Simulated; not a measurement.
# CdO, a composed functional: a self-consistent calculation at fixed positions

Program: an electronic-structure code (development build), plane waves with its own PAW datasets. The cell is strained, with displaced atoms. It was generated, and needn't be a real material.

## Input

Lengths are in Å, energies in eV and positions fractional. Keys for the starting density, mixing and convergence are left out.

```yaml
crystal:
  lattice:
    - [0.021984, 2.417464, 2.446355]
    - [2.408474, 0.007364, 2.460975]
    - [2.418091, 2.441702, -0.002254]
  atoms:
    - { symbol: Cd, position: [0.96943, 0.035812, 0.99915] }
    - { symbol: O, position: [0.543096, 0.474971, 0.507352] }
kpoints:
  mp_grid: { grid: [6, 6, 6], shift: [0.0, 0.0, 0.0] }
magnetization:
  spin_polarized: false
scf:
  occupations: { method: cold, width: 0.0224 }
  lower_state_search: "off"
hamiltonian:
  pseudopotentials: { kind: paw }
  xc:
    exchange: { pbe: { weight: 1.0, kappa: 1.128, mu: 0.235 } }
    correlation: pbesol
basis:
  ecutwfc: 420
```

## Result

- Free energy: -8851.7411 eV per cell, -4425.8705 eV per atom (its zero depends on the PAW datasets)
- Energy extrapolated to zero smearing: -8851.7411 eV per cell
- Valence electrons: 26
- k-points at the start of the run: 112
- Spin: not polarised

Electrons near each atom are the smooth valence density's integral over a sphere (radii in Å: Cd 1.40, O 0.95). The spheres may overlap, only waves up to 11 Å⁻¹ are summed, and the values aren't ionic charges.

| Atom | Electrons |
|---|---|
| Cd 1 | 18.62 |
| O 2 | 5.56 |

Long-wave Fourier components of the smooth valence density, as its integral over the cell times exp(-iG·r), in electrons:

| h k l | d, Å | Re | Im |
|---|---|---|---|
| 0 0 1 | 2.817 | 8.58 | 0.27 |
| 1 1 1 | 2.814 | 8.62 | 0.33 |
| 0 1 0 | 2.802 | 8.28 | -3.54 |
| 1 0 0 | 2.779 | 8.43 | 3.58 |
| 1 1 0 | 2.455 | 15.4 | -0.81 |
| 1 0 1 | 2.426 | 14.8 | 1.07 |
| 0 1 1 | 2.402 | 14.8 | -2.06 |
| 0 1 -1 | 1.731 | 9.73 | -1.27 |
| 1 2 1 | 1.721 | 9.65 | -1.90 |
| 2 1 1 | 1.719 | 9.55 | 0.27 |
| 1 1 2 | 1.718 | 9.82 | -0.64 |
| 1 0 -1 | 1.712 | 9.61 | 0.88 |
| 1 -1 0 | 1.696 | 8.81 | 2.06 |
| 1 2 0 | 1.479 | 3.88 | -1.54 |

This state isn't known to be the ground state.
